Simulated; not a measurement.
# Cu2S2Ni3, PBE with spin-orbit coupling: a self-consistent calculation at fixed positions

Program: an electronic-structure code (development build), plane waves with its own PAW datasets. The cell is a known structure type with other elements put in, at an estimated volume. It was generated, and needn't be a real material.

## Input

Lengths are in Å, energies in eV and positions fractional. Keys for the starting density, mixing and convergence are left out.

```yaml
crystal:
  lattice:
    - [4.94368486, 0.0, 0.0]
    - [2.42085903, 4.31039195, 0.0]
    - [2.42085903, 1.41689992, 4.07085529]
  atoms:
    - { symbol: Cu, position: [0.5, 0.5, 0.5], spin: 1, spin_axis: [0.48969, 0.28661, 0.82345] }
    - { symbol: S, position: [0.215, 0.215, 0.215] }
    - { symbol: S, position: [0.785, 0.785, 0.785] }
    - { symbol: Cu, position: [0.0, 0.0, 0.0], spin: 1, spin_axis: [0.48969, 0.28661, 0.82345] }
    - { symbol: Ni, position: [0.0, 0.5, 0.5], spin: 2, spin_axis: [0.48969, 0.28661, 0.82345] }
    - { symbol: Ni, position: [0.5, 0.0, 0.5], spin: 2, spin_axis: [0.48969, 0.28661, 0.82345] }
    - { symbol: Ni, position: [0.5, 0.5, 0.0], spin: 2, spin_axis: [0.48969, 0.28661, 0.82345] }
kpoints:
  mp_grid: { grid: [5, 5, 5], shift: [0.5, 0.5, 0.5] }
magnetization:
  noncollinear: true
  spin_orbit: true
scf:
  occupations: { method: fermi_dirac }
hamiltonian:
  pseudopotentials: { kind: paw_fr }
  xc: pbe
basis:
  ecutwfc: 420
```

## Result

- Free energy: -32575.0104 eV per cell, -4653.5729 eV per atom (its zero depends on the PAW datasets)
- Energy extrapolated to zero smearing: -32574.9307 eV per cell
- Valence electrons: 104
- k-points at the start of the run: 39
- Spin: spinor wavefunctions, with every site's spin moment under 0.01 μB

Electrons near each atom are the smooth valence density's integral over a sphere (radii in Å: Cu 1.40, S 1.32, Ni 1.38). The spheres may overlap, only waves up to 11 Å⁻¹ are summed, and the values aren't ionic charges.

| Atom | Electrons |
|---|---|
| Cu 1 | 18.62 |
| S 2 | 5.98 |
| S 3 | 5.98 |
| Cu 4 | 18.61 |
| Ni 5 | 18.63 |
| Ni 6 | 18.63 |
| Ni 7 | 18.63 |

Long-wave Fourier components of the smooth valence density, as its integral over the cell times exp(-iG·r), in electrons:

| h k l | d, Å | Re | Im |
|---|---|---|---|
| 0 0 1 | 4.071 | -13.7 | 0.00 |
| 1 0 0 | 4.071 | -13.7 | 0.00 |
| 0 1 0 | 4.071 | -13.7 | 0.00 |
| 1 1 1 | 4.016 | 41.1 | 0.00 |
| 1 1 0 | 3.513 | 10.6 | 0.00 |
| 0 1 1 | 3.513 | 10.6 | 0.00 |
| 1 0 1 | 3.513 | 10.6 | 0.00 |
| 0 1 -1 | 2.497 | 17.7 | 0.00 |
| 1 0 -1 | 2.497 | 17.7 | 0.00 |
| 1 -1 0 | 2.497 | 17.7 | 0.00 |
| 1 2 1 | 2.472 | 16.3 | 0.00 |
| 2 1 1 | 2.472 | 16.3 | 0.00 |
| 1 1 2 | 2.472 | 16.3 | 0.00 |
| 1 1 -1 | 2.129 | 33.5 | 0.00 |

This state isn't known to be the ground state.
